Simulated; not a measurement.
# Au2Zr6, a composed functional: a self-consistent calculation at fixed positions

Program: an electronic-structure code (development build), plane waves with its own PAW datasets. The cell is strained, with displaced atoms. It was generated, and needn't be a real material.

## Input

Lengths are in Å, energies in eV and positions fractional. Keys for the starting density, mixing and convergence are left out.

```yaml
crystal:
  lattice:
    - [5.545168, -0.070752, 0.009905]
    - [-0.070752, 5.551628, -0.028505]
    - [0.009905, -0.028505, 5.644257]
  atoms:
    - { symbol: Au, position: [0.992218, 0.99751, 0.003778] }
    - { symbol: Au, position: [0.541806, 0.492381, 0.511837] }
    - { symbol: Zr, position: [0.276428, 0.982263, 0.499008] }
    - { symbol: Zr, position: [0.502289, 0.754106, 0.013898] }
    - { symbol: Zr, position: [0.77533, 0.984529, 0.50385] }
    - { symbol: Zr, position: [0.4628, 0.241929, 0.989451] }
    - { symbol: Zr, position: [0.989926, 0.503748, 0.752431] }
    - { symbol: Zr, position: [0.024499, 0.512209, 0.261741] }
kpoints:
  mp_grid: { grid: [3, 3, 3], shift: [0.0, 0.5, 0.5] }
magnetization:
  spin_polarized: false
scf:
  occupations: { method: fermi_dirac }
  lower_state_search: "off"
hamiltonian:
  pseudopotentials: { kind: paw }
  xc: { exchange: r2scan, correlation: pbesol }
basis:
  ecutwfc: 500
```

## Result

- Free energy: -51568.4959 eV per cell, -6446.0620 eV per atom (its zero depends on the PAW datasets)
- Energy extrapolated to zero smearing: -51568.3546 eV per cell
- Valence electrons: 110
- k-points at the start of the run: 14
- Spin: not polarised

Electrons near each atom are the smooth valence density's integral over a sphere (radii in Å: Au 1.40, Zr 1.40). The spheres may overlap, only waves up to 11 Å⁻¹ are summed, and the values aren't ionic charges.

| Atom | Electrons |
|---|---|
| Au 1 | 17.95 |
| Au 2 | 17.96 |
| Zr 3 | 10.07 |
| Zr 4 | 10.07 |
| Zr 5 | 10.06 |
| Zr 6 | 10.06 |
| Zr 7 | 10.05 |
| Zr 8 | 10.04 |

Long-wave Fourier components of the smooth valence density, as its integral over the cell times exp(-iG·r), in electrons:

| h k l | d, Å | Re | Im |
|---|---|---|---|
| 0 0 1 | 5.644 | -0.57 | 0.82 |
| 0 1 0 | 5.550 | 0.67 | 2.44 |
| 1 0 0 | 5.544 | 0.60 | 2.13 |
| 0 1 -1 | 3.978 | 12.5 | 0.53 |
| 1 -1 0 | 3.973 | 13.5 | -3.81 |
| 1 0 1 | 3.962 | 10.3 | -5.66 |
| 1 0 -1 | 3.948 | 14.4 | -3.54 |
| 0 1 1 | 3.937 | 15.7 | -2.05 |
| 1 1 0 | 3.873 | 10.4 | -0.96 |
| 1 -1 1 | 3.264 | 4.39 | 5.06 |
| 1 -1 -1 | 3.234 | 0.08 | 3.55 |
| 1 1 -1 | 3.201 | -2.19 | 2.77 |
| 1 1 1 | 3.187 | -0.66 | 3.41 |
| 0 0 2 | 2.822 | 33.3 | -1.66 |

This state isn't known to be the ground state.
